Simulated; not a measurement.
# Cl5Br3SbI3, r2SCAN: a self-consistent calculation at fixed positions

Program: an electronic-structure code (development build), plane waves with its own PAW datasets. The cell is a crystal's, with a point defect. It was generated, and needn't be a real material.

## Input

Lengths are in Å, energies in eV and positions fractional. Keys for the starting density, mixing and convergence are left out.

```yaml
crystal:
  lattice:
    - [7.317229, -0.014801, -0.064686]
    - [1.127379, 7.158717, 0.074836]
    - [0.9006, 0.219033, 7.718058]
  atoms:
    - { symbol: Cl, position: [0.727088, 0.705186, 0.47059] }
    - { symbol: Br, position: [0.32196, 0.312202, 0.541495] }
    - { symbol: Cl, position: [0.828508, 0.218774, 0.482491] }
    - { symbol: Cl, position: [0.130699, 0.751392, 0.496654] }
    - { symbol: Br, position: [0.45028, 0.274785, 0.919701] }
    - { symbol: Br, position: [0.540376, 0.744301, 0.084389] }
    - { symbol: Sb, position: [0.015541, 0.534363, 0.486457] }
    - { symbol: I, position: [0.659496, 0.221417, 0.190621] }
    - { symbol: I, position: [0.322363, 0.777133, 0.799662] }
    - { symbol: I, position: [0.991246, 0.039687, 0.037989] }
    - { symbol: Cl, position: [0.111083, 0.435416, 0.196305] }
    - { symbol: Cl, position: [0.905679, 0.548898, 0.805313] }
kpoints:
  mp_grid: { grid: [3, 3, 3], shift: [0.5, 0.0, 0.0] }
magnetization:
  spin_polarized: false
scf:
  occupations: { method: fermi_dirac }
  lower_state_search: "off"
hamiltonian:
  pseudopotentials: { kind: paw }
  xc: r2scan
basis:
  ecutwfc: 500
```

## Result

- Free energy: -42880.3151 eV per cell, -3573.3596 eV per atom (its zero depends on the PAW datasets)
- Energy extrapolated to zero smearing: -42880.3054 eV per cell
- Valence electrons: 122
- k-points at the start of the run: 14
- Spin: not polarised

Electrons near each atom are the smooth valence density's integral over a sphere (radii in Å: Cl 1.28, Br 1.40, Sb 1.40, I 1.40). The spheres may overlap, only waves up to 11 Å⁻¹ are summed, and the values aren't ionic charges.

| Atom | Electrons |
|---|---|
| Cl 1 | 6.26 |
| Br 2 | 6.04 |
| Cl 3 | 6.13 |
| Cl 4 | 6.70 |
| Br 5 | 5.95 |
| Br 6 | 5.86 |
| Sb 7 | 13.69 |
| I 8 | 14.88 |
| I 9 | 14.87 |
| I 10 | 14.97 |
| Cl 11 | 6.19 |
| Cl 12 | 6.16 |

Long-wave Fourier components of the smooth valence density, as its integral over the cell times exp(-iG·r), in electrons:

| h k l | d, Å | Re | Im |
|---|---|---|---|
| 0 0 1 | 7.723 | 2.36 | -4.88 |
| 1 0 0 | 7.195 | 15.6 | -0.40 |
| 0 1 0 | 7.156 | -8.39 | -0.95 |
| 1 0 1 | 5.547 | 8.53 | -3.43 |
| 1 1 0 | 5.498 | 11.9 | 6.23 |
| 0 1 1 | 5.358 | 1.32 | -10.6 |
| 0 1 -1 | 5.146 | 47.0 | -4.26 |
| 1 0 -1 | 5.020 | -31.7 | 3.61 |
| 1 -1 0 | 4.734 | -23.4 | 1.05 |
| 1 1 1 | 4.725 | 36.6 | -9.76 |
| 1 1 -1 | 4.268 | 11.6 | -6.52 |
| 1 -1 1 | 4.108 | 18.4 | 3.28 |
| 1 -1 -1 | 3.968 | 8.59 | 7.89 |
| 0 0 2 | 3.861 | 16.0 | -4.01 |

This state isn't known to be the ground state.
